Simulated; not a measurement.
# Te2Tb3O6Br2, PBE: a self-consistent calculation at fixed positions

Program: an electronic-structure code (development build), plane waves with its own PAW datasets. The cell is a known structure type with other elements put in, then strained and with its atoms displaced. It was generated, and needn't be a real material.

## Input

Lengths are in Å, energies in eV and positions fractional. Keys for the starting density, mixing and convergence are left out.

```yaml
crystal:
  lattice:
    - [-8.504149, -0.005681, -0.070862]
    - [-1.407959, -3.388761, 4.629898]
    - [-1.40361, 3.61748, 4.792732]
  atoms:
    - { symbol: Te, position: [0.767468, 0.659987, 0.663499] }
    - { symbol: Te, position: [0.239919, 0.340737, 0.329842] }
    - { symbol: Tb, position: [0.640772, 0.087659, 0.081045] }
    - { symbol: Tb, position: [0.357111, 0.923134, 0.912912] }
    - { symbol: O, position: [0.631525, 0.386439, 0.774439] }
    - { symbol: O, position: [0.373455, 0.221312, 0.614176] }
    - { symbol: O, position: [0.3733, 0.615011, 0.219341] }
    - { symbol: O, position: [0.629581, 0.786266, 0.378704] }
    - { symbol: Tb, position: [0.505705, 0.491078, 0.497927] }
    - { symbol: O, position: [0.376089, 0.131057, 0.140996] }
    - { symbol: O, position: [0.627911, 0.870541, 0.854528] }
    - { symbol: Br, position: [0.865512, 0.208196, 0.20838] }
    - { symbol: Br, position: [0.13765, 0.789865, 0.786129] }
kpoints:
  mp_grid: { grid: [3, 4, 3], shift: [0.0, 0.0, 0.0] }
magnetization:
  spin_polarized: false
scf:
  occupations: { method: fermi_dirac }
  lower_state_search: "off"
hamiltonian:
  pseudopotentials: { kind: paw }
  xc: pbe
basis:
  ecutwfc: 420
```

## Result

- Free energy: -52752.9030 eV per cell, -4057.9156 eV per atom (its zero depends on the PAW datasets)
- Energy extrapolated to zero smearing: -52751.7561 eV per cell
- Valence electrons: 139
- k-points at the start of the run: 19
- Spin: not polarised

Electrons near each atom are the smooth valence density's integral over a sphere (radii in Å: Te 1.40, Tb 1.40, O 0.95, Br 1.40). The spheres may overlap, only waves up to 11 Å⁻¹ are summed, and the values aren't ionic charges.

| Atom | Electrons |
|---|---|
| Te 1 | 14.13 |
| Te 2 | 14.18 |
| Tb 3 | 17.33 |
| Tb 4 | 17.29 |
| O 5 | 5.77 |
| O 6 | 5.77 |
| O 7 | 5.75 |
| O 8 | 5.73 |
| Tb 9 | 17.52 |
| O 10 | 5.74 |
| O 11 | 5.71 |
| Br 12 | 6.16 |
| Br 13 | 6.15 |

Long-wave Fourier components of the smooth valence density, as its integral over the cell times exp(-iG·r), in electrons:

| h k l | d, Å | Re | Im |
|---|---|---|---|
| 1 0 0 | 8.169 | -52.8 | 0.66 |
| 0 0 1 | 5.755 | 1.77 | 0.03 |
| 0 1 0 | 5.498 | 1.95 | -1.81 |
| 1 0 1 | 5.098 | -12.0 | -0.26 |
| 1 1 0 | 4.979 | -12.1 | 1.27 |
| 0 1 1 | 4.719 | 19.6 | 0.47 |
| 1 1 1 | 4.690 | 13.5 | -0.71 |
| 1 0 -1 | 4.390 | 9.12 | -1.35 |
| 1 -1 0 | 4.234 | 7.58 | -2.63 |
| 2 0 0 | 4.084 | -16.6 | 0.00 |
| 1 -1 -1 | 3.668 | -78.6 | 2.11 |
| 2 1 1 | 3.628 | -1.85 | -0.17 |
| 2 0 1 | 3.610 | -5.68 | -0.21 |
| 2 1 0 | 3.591 | -4.90 | -0.35 |

This state isn't known to be the ground state.
